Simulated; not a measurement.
# Mg6Gd2, r2SCAN: a self-consistent calculation at fixed positions

Program: an electronic-structure code (development build), plane waves with its own PAW datasets. The cell is a known structure type with other elements put in, at an estimated volume. It was generated, and needn't be a real material.

## Input

Lengths are in Å, energies in eV and positions fractional. Keys for the starting density, mixing and convergence are left out.

```yaml
crystal:
  lattice:
    - [0.0, 3.69609075, 3.69609075]
    - [7.3921815, 0.0, 7.3921815]
    - [3.69609075, 3.69609075, 0.0]
  atoms:
    - { symbol: Mg, position: [0.5, 0.25, 0.5], spin: 0.0 }
    - { symbol: Mg, position: [0.5, 0.75, 0.5], spin: 0.0 }
    - { symbol: Mg, position: [0.25, 0.125, 0.25], spin: 0.0 }
    - { symbol: Mg, position: [0.25, 0.625, 0.25], spin: 0.0 }
    - { symbol: Mg, position: [0.75, 0.375, 0.75], spin: 0.0 }
    - { symbol: Mg, position: [0.75, 0.875, 0.75], spin: 0.0 }
    - { symbol: Gd, position: [0.0, 0.0, 0.0], spin: 7.0 }
    - { symbol: Gd, position: [0.0, 0.5, 0.0], spin: -7.0 }
kpoints:
  mp_grid: { grid: [4, 2, 4], shift: [0.0, 0.5, 0.0] }
magnetization:
  spin_polarized: true
scf:
  occupations: { method: fermi_dirac, width: 0.0191 }
hamiltonian:
  pseudopotentials: { kind: paw }
  xc: r2scan
basis:
  ecutwfc: 500
```

## Result

- Free energy: -30251.6612 eV per cell, -3781.4577 eV per atom (its zero depends on the PAW datasets)
- Energy extrapolated to zero smearing: -30251.6574 eV per cell
- Valence electrons: 96
- k-points at the start of the run: 5
- Spin: collinear
- Total spin moment of the cell: about 0.0 μB

Electrons near each atom are the smooth valence density's integral over a sphere (radii in Å: Mg 1.40, Gd 1.40). The spheres may overlap, only waves up to 11 Å⁻¹ are summed, and the values aren't ionic charges. The spin moments are the program's own, from other spheres that don't overlap.

| Atom | Electrons | Spin moment, μB |
|---|---|---|
| Mg 1 | 8.81 | 0.00 |
| Mg 2 | 8.81 | 0.00 |
| Mg 3 | 8.91 | 0.02 |
| Mg 4 | 8.91 | -0.02 |
| Mg 5 | 8.91 | -0.02 |
| Mg 6 | 8.91 | 0.02 |
| Gd 7 | 15.71 | 7.48 |
| Gd 8 | 15.71 | -7.48 |

Long-wave Fourier components of the smooth valence density, as its integral over the cell times exp(-iG·r), in electrons:

| h k l | d, Å | Re | Im |
|---|---|---|---|
| 0 0 1 | 4.268 | 10.0 | 0.00 |
| 0 2 0 | 4.268 | 10.1 | 0.00 |
| 1 0 0 | 4.268 | 10.0 | 0.00 |
| 1 2 1 | 4.268 | 10.0 | 0.00 |
| 0 2 1 | 3.696 | 8.69 | 0.00 |
| 1 0 1 | 3.696 | 8.69 | 0.00 |
| 1 2 0 | 3.696 | 8.69 | 0.00 |
| 0 2 -1 | 2.614 | 57.8 | 0.00 |
| 1 0 -1 | 2.614 | 57.8 | 0.00 |
| 1 2 2 | 2.614 | 57.8 | 0.00 |
| 1 4 1 | 2.614 | 57.8 | 0.00 |
| 1 -2 0 | 2.614 | 57.8 | 0.00 |
| 2 2 1 | 2.614 | 57.8 | 0.00 |
| 0 2 2 | 2.229 | 3.09 | 0.00 |

This state isn't known to be the ground state.
